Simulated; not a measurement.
# K2PrF6Li, PBE: a self-consistent calculation at fixed positions

Program: an electronic-structure code (development build), plane waves with its own PAW datasets. The cell is a known structure type with other elements put in, at an estimated volume. It was generated, and needn't be a real material.

## Input

Lengths are in Å, energies in eV and positions fractional. Keys for the starting density, mixing and convergence are left out.

```yaml
crystal:
  lattice:
    - [0.0, 4.26523333, 4.26523333]
    - [4.26523333, 0.0, 4.26523333]
    - [4.26523333, 4.26523333, 0.0]
  atoms:
    - { symbol: K, position: [0.25, 0.25, 0.25] }
    - { symbol: K, position: [0.75, 0.75, 0.75] }
    - { symbol: Pr, position: [0.0, 0.0, 0.0] }
    - { symbol: F, position: [0.7658, 0.2342, 0.2342] }
    - { symbol: F, position: [0.2342, 0.7658, 0.2342] }
    - { symbol: F, position: [0.2342, 0.7658, 0.7658] }
    - { symbol: F, position: [0.7658, 0.2342, 0.7658] }
    - { symbol: F, position: [0.2342, 0.2342, 0.7658] }
    - { symbol: F, position: [0.7658, 0.7658, 0.2342] }
    - { symbol: Li, position: [0.5, 0.5, 0.5] }
kpoints:
  mp_grid: { grid: [4, 4, 4], shift: [0.0, 0.0, 0.0] }
magnetization:
  spin_polarized: true
scf:
  occupations: { method: fermi_dirac, width: 0.0235 }
hamiltonian:
  pseudopotentials: { kind: paw }
  xc: pbe
basis:
  ecutwfc: 420
```

## Result

- Free energy: -15076.4812 eV per cell, -1507.6481 eV per atom (its zero depends on the PAW datasets)
- Energy extrapolated to zero smearing: -15076.4754 eV per cell
- Valence electrons: 76
- k-points at the start of the run: 36 (the crystal's symmetry wasn't imposed)
- Spin: collinear
- Total spin moment of the cell: about 1.9 μB

Electrons near each atom are the smooth valence density's integral over a sphere (radii in Å: K 1.40, Pr 1.40, F 0.96, Li 1.40). The spheres may overlap, only waves up to 11 Å⁻¹ are summed, and the values aren't ionic charges. The spin moments are the program's own, from other spheres that don't overlap.

| Atom | Electrons | Spin moment, μB |
|---|---|---|
| K 1 | 7.81 | 0.01 |
| K 2 | 7.81 | 0.01 |
| Pr 3 | 11.71 | 1.66 |
| F 4 | 6.79 | 0.00 |
| F 5 | 6.79 | 0.00 |
| F 6 | 6.79 | 0.00 |
| F 7 | 6.79 | 0.00 |
| F 8 | 6.79 | 0.00 |
| F 9 | 6.79 | 0.00 |
| Li 10 | 2.57 | 0.00 |

Long-wave Fourier components of the smooth valence density, as its integral over the cell times exp(-iG·r), in electrons:

| h k l | d, Å | Re | Im |
|---|---|---|---|
| 0 0 1 | 4.925 | 10.8 | 0.00 |
| 0 1 0 | 4.925 | 10.8 | 0.00 |
| 1 0 0 | 4.925 | 10.8 | 0.00 |
| 1 1 1 | 4.925 | 10.8 | 0.00 |
| 0 1 1 | 4.265 | 10.5 | 0.00 |
| 1 0 1 | 4.265 | 10.5 | 0.00 |
| 1 1 0 | 4.265 | 10.5 | 0.00 |
| 0 1 -1 | 3.016 | 7.14 | 0.00 |
| 1 0 -1 | 3.016 | 7.14 | 0.00 |
| 1 1 2 | 3.016 | 7.14 | 0.00 |
| 1 2 1 | 3.016 | 7.12 | 0.00 |
| 1 -1 0 | 3.016 | 7.12 | 0.00 |
| 2 1 1 | 3.016 | 7.12 | 0.00 |
| 0 1 2 | 2.572 | 1.92 | 0.00 |

This state isn't known to be the ground state. An open f shell has many self-consistent states, and a run often ends in a higher one.
